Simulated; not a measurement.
# La2In2S4F2, r2SCAN: a self-consistent calculation at fixed positions

Program: an electronic-structure code (development build), plane waves with its own PAW datasets. The cell is a known structure type with other elements put in, at an estimated volume. It was generated, and needn't be a real material.

## Input

Lengths are in Å, energies in eV and positions fractional. Keys for the starting density, mixing and convergence are left out.

```yaml
crystal:
  lattice:
    - [4.103659, 0.0, 0.0]
    - [0.0, 4.088117, 0.0]
    - [0.0, 0.0, 12.75253]
  atoms:
    - { symbol: La, position: [0.25, 0.25, 0.09806] }
    - { symbol: La, position: [0.75, 0.75, 0.90194] }
    - { symbol: In, position: [0.25, 0.25, 0.60783] }
    - { symbol: In, position: [0.75, 0.75, 0.39217] }
    - { symbol: S, position: [0.25, 0.25, 0.4116] }
    - { symbol: S, position: [0.75, 0.75, 0.5884] }
    - { symbol: S, position: [0.25, 0.25, 0.7909] }
    - { symbol: S, position: [0.75, 0.75, 0.2091] }
    - { symbol: F, position: [0.75, 0.25, 0.0] }
    - { symbol: F, position: [0.25, 0.75, 0.0] }
kpoints:
  mp_grid: { grid: [5, 5, 2], shift: [0.5, 0.5, 0.0] }
magnetization:
  spin_polarized: false
scf:
  occupations: { method: fermi_dirac }
  lower_state_search: "off"
hamiltonian:
  pseudopotentials: { kind: paw }
  xc: r2scan
basis:
  ecutwfc: 500
```

## Result

- Free energy: -29008.9936 eV per cell, -2900.8994 eV per atom (its zero depends on the PAW datasets)
- Energy extrapolated to zero smearing: -29008.9002 eV per cell
- Valence electrons: 86
- k-points at the start of the run: 18
- Spin: not polarised

Electrons near each atom are the smooth valence density's integral over a sphere (radii in Å: La 1.40, In 1.40, S 1.32, F 0.96). The spheres may overlap, only waves up to 11 Å⁻¹ are summed, and the values aren't ionic charges.

| Atom | Electrons |
|---|---|
| La 1 | 8.20 |
| La 2 | 8.20 |
| In 3 | 11.43 |
| In 4 | 11.43 |
| S 5 | 5.30 |
| S 6 | 5.30 |
| S 7 | 5.40 |
| S 8 | 5.40 |
| F 9 | 6.82 |
| F 10 | 6.82 |

Long-wave Fourier components of the smooth valence density, as its integral over the cell times exp(-iG·r), in electrons:

| h k l | d, Å | Re | Im |
|---|---|---|---|
| 0 0 1 | 12.752 | 4.09 | 0.00 |
| 0 0 2 | 6.376 | 19.2 | 0.00 |
| 0 0 3 | 4.251 | 12.4 | 0.00 |
| 1 0 1 | 3.906 | 8.15 | 0.00 |
| 1 0 -1 | 3.906 | -8.15 | 0.00 |
| 0 1 1 | 3.893 | 8.14 | 0.00 |
| 0 1 -1 | 3.893 | -8.14 | 0.00 |
| 1 0 2 | 3.451 | -16.4 | 0.00 |
| 1 0 -2 | 3.451 | 16.4 | 0.00 |
| 0 1 2 | 3.442 | -16.4 | 0.00 |
| 0 1 -2 | 3.442 | 16.4 | 0.00 |
| 0 0 4 | 3.188 | -10.5 | 0.00 |
| 1 0 3 | 2.952 | -3.07 | 0.00 |
| 1 0 -3 | 2.952 | 3.07 | 0.00 |

This state isn't known to be the ground state.
